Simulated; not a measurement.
# AgNMn3, r2SCAN: a self-consistent calculation at fixed positions

Program: an electronic-structure code (development build), plane waves with its own PAW datasets. The cell matches entry 1509463 of the Crystallography Open Database, at 1.026 times its volume per atom.

## Input

Lengths are in Å, energies in eV and positions fractional. Keys for the starting density, mixing and convergence are left out.

```yaml
crystal:
  lattice:
    - [4.05444053, 0.0, 0.0]
    - [0.0, 4.05444053, 0.0]
    - [0.0, 0.0, 4.05444053]
  atoms:
    - { symbol: Ag, position: [0.0, 0.0, 0.0] }
    - { symbol: "N", position: [0.5, 0.5, 0.5] }
    - { symbol: Mn, position: [0.0, 0.5, 0.5] }
    - { symbol: Mn, position: [0.5, 0.0, 0.5] }
    - { symbol: Mn, position: [0.5, 0.5, 0.0] }
kpoints:
  mp_grid: { grid: [5, 5, 5], shift: [0.0, 0.0, 0.0] }
magnetization:
  spin_polarized: false
scf:
  occupations: { method: cold, width: 0.0776 }
  lower_state_search: "off"
hamiltonian:
  pseudopotentials: { kind: paw }
  xc: r2scan
basis:
  ecutwfc: 500
```

## Result

- Free energy: -19697.1024 eV per cell, -3939.4205 eV per atom (its zero depends on the PAW datasets)
- Energy extrapolated to zero smearing: -19697.1044 eV per cell
- Valence electrons: 69
- k-points at the start of the run: 10
- Spin: not polarised

Electrons near each atom are the smooth valence density's integral over a sphere (radii in Å: Ag 1.40, N 1.02, Mn 1.40). The spheres may overlap, only waves up to 11 Å⁻¹ are summed, and the values aren't ionic charges.

| Atom | Electrons |
|---|---|
| Ag 1 | 18.15 |
| N 2 | 4.99 |
| Mn 3 | 14.54 |
| Mn 4 | 14.54 |
| Mn 5 | 14.54 |

Long-wave Fourier components of the smooth valence density, as its integral over the cell times exp(-iG·r), in electrons:

| h k l | d, Å | Re | Im |
|---|---|---|---|
| 0 0 1 | 4.054 | -0.98 | 0.00 |
| 0 1 0 | 4.054 | -0.98 | 0.00 |
| 1 0 0 | 4.054 | -0.98 | 0.00 |
| 0 1 1 | 2.867 | 5.30 | 0.00 |
| 0 1 -1 | 2.867 | 5.30 | 0.00 |
| 1 0 1 | 2.867 | 5.30 | 0.00 |
| 1 0 -1 | 2.867 | 5.30 | 0.00 |
| 1 1 0 | 2.867 | 5.30 | 0.00 |
| 1 -1 0 | 2.867 | 5.30 | 0.00 |
| 1 1 1 | 2.341 | 33.4 | 0.00 |
| 1 1 -1 | 2.341 | 33.4 | 0.00 |
| 1 -1 1 | 2.341 | 33.4 | 0.00 |
| 1 -1 -1 | 2.341 | 33.4 | 0.00 |
| 0 0 2 | 2.027 | 33.3 | 0.00 |

This state isn't known to be the ground state.
